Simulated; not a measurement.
# C2H4Cl2F2, r2SCAN: a self-consistent calculation at fixed positions

Program: an electronic-structure code (development build), plane waves with its own PAW datasets. The cell is strained, with displaced atoms. It was generated, and needn't be a real material.

## Input

Lengths are in Å, energies in eV and positions fractional. Keys for the starting density, mixing and convergence are left out.

```yaml
crystal:
  lattice:
    - [6.605877, -0.026026, 0.063359]
    - [-0.015951, 4.16817, 0.00971]
    - [-1.486387, 0.017197, 4.865118]
  atoms:
    - { symbol: C, position: [0.19077, 0.860923, 0.351655] }
    - { symbol: C, position: [0.807927, 0.360151, 0.64596] }
    - { symbol: H, position: [0.149303, 0.611004, 0.28915] }
    - { symbol: H, position: [0.849915, 0.108695, 0.707761] }
    - { symbol: H, position: [0.268204, 0.893906, 0.578078] }
    - { symbol: H, position: [0.734129, 0.392907, 0.424619] }
    - { symbol: Cl, position: [0.361129, 0.999684, 0.167292] }
    - { symbol: Cl, position: [0.633107, 0.495129, 0.832402] }
    - { symbol: F, position: [0.014915, 0.043474, 0.263477] }
    - { symbol: F, position: [0.986113, 0.539429, 0.737993] }
kpoints:
  mp_grid: { grid: [3, 4, 4], shift: [0.0, 0.5, 0.0] }
magnetization:
  spin_polarized: false
scf:
  occupations: { method: fermi_dirac }
  lower_state_search: "off"
hamiltonian:
  pseudopotentials: { kind: paw }
  xc: r2scan
basis:
  ecutwfc: 500
```

## Result

- Free energy: -4354.4245 eV per cell, -435.4424 eV per atom (its zero depends on the PAW datasets)
- Energy extrapolated to zero smearing: -4354.4245 eV per cell
- Valence electrons: 40
- k-points at the start of the run: 24
- Spin: not polarised

Electrons near each atom are the smooth valence density's integral over a sphere (radii in Å: C 1.06, H 0.66, Cl 1.28, F 0.96). The spheres may overlap, only waves up to 11 Å⁻¹ are summed, and the values aren't ionic charges.

| Atom | Electrons |
|---|---|
| C 1 | 4.77 |
| C 2 | 4.75 |
| H 3 | 0.87 |
| H 4 | 0.87 |
| H 5 | 0.83 |
| H 6 | 0.87 |
| Cl 7 | 6.40 |
| Cl 8 | 6.35 |
| F 9 | 6.87 |
| F 10 | 6.87 |

Long-wave Fourier components of the smooth valence density, as its integral over the cell times exp(-iG·r), in electrons:

| h k l | d, Å | Re | Im |
|---|---|---|---|
| 1 0 0 | 6.336 | 8.62 | -0.17 |
| 0 0 1 | 4.879 | -1.31 | -0.01 |
| 1 0 -1 | 4.536 | 7.13 | 0.05 |
| 0 1 0 | 4.168 | -0.01 | -0.29 |
| 1 -1 0 | 3.492 | -5.02 | -10.3 |
| 1 1 0 | 3.473 | 5.16 | -10.4 |
| 1 0 1 | 3.425 | -15.1 | -0.21 |
| 0 1 1 | 3.176 | 0.54 | -18.0 |
| 2 0 0 | 3.168 | 4.66 | -0.13 |
| 0 1 -1 | 3.162 | -0.60 | 18.0 |
| 2 0 -1 | 3.086 | 1.15 | -0.25 |
| 1 -1 -1 | 3.083 | 1.59 | 6.34 |
| 1 1 -1 | 3.056 | -1.35 | 6.32 |
| 1 1 1 | 2.647 | -3.95 | -6.53 |

This state isn't known to be the ground state.
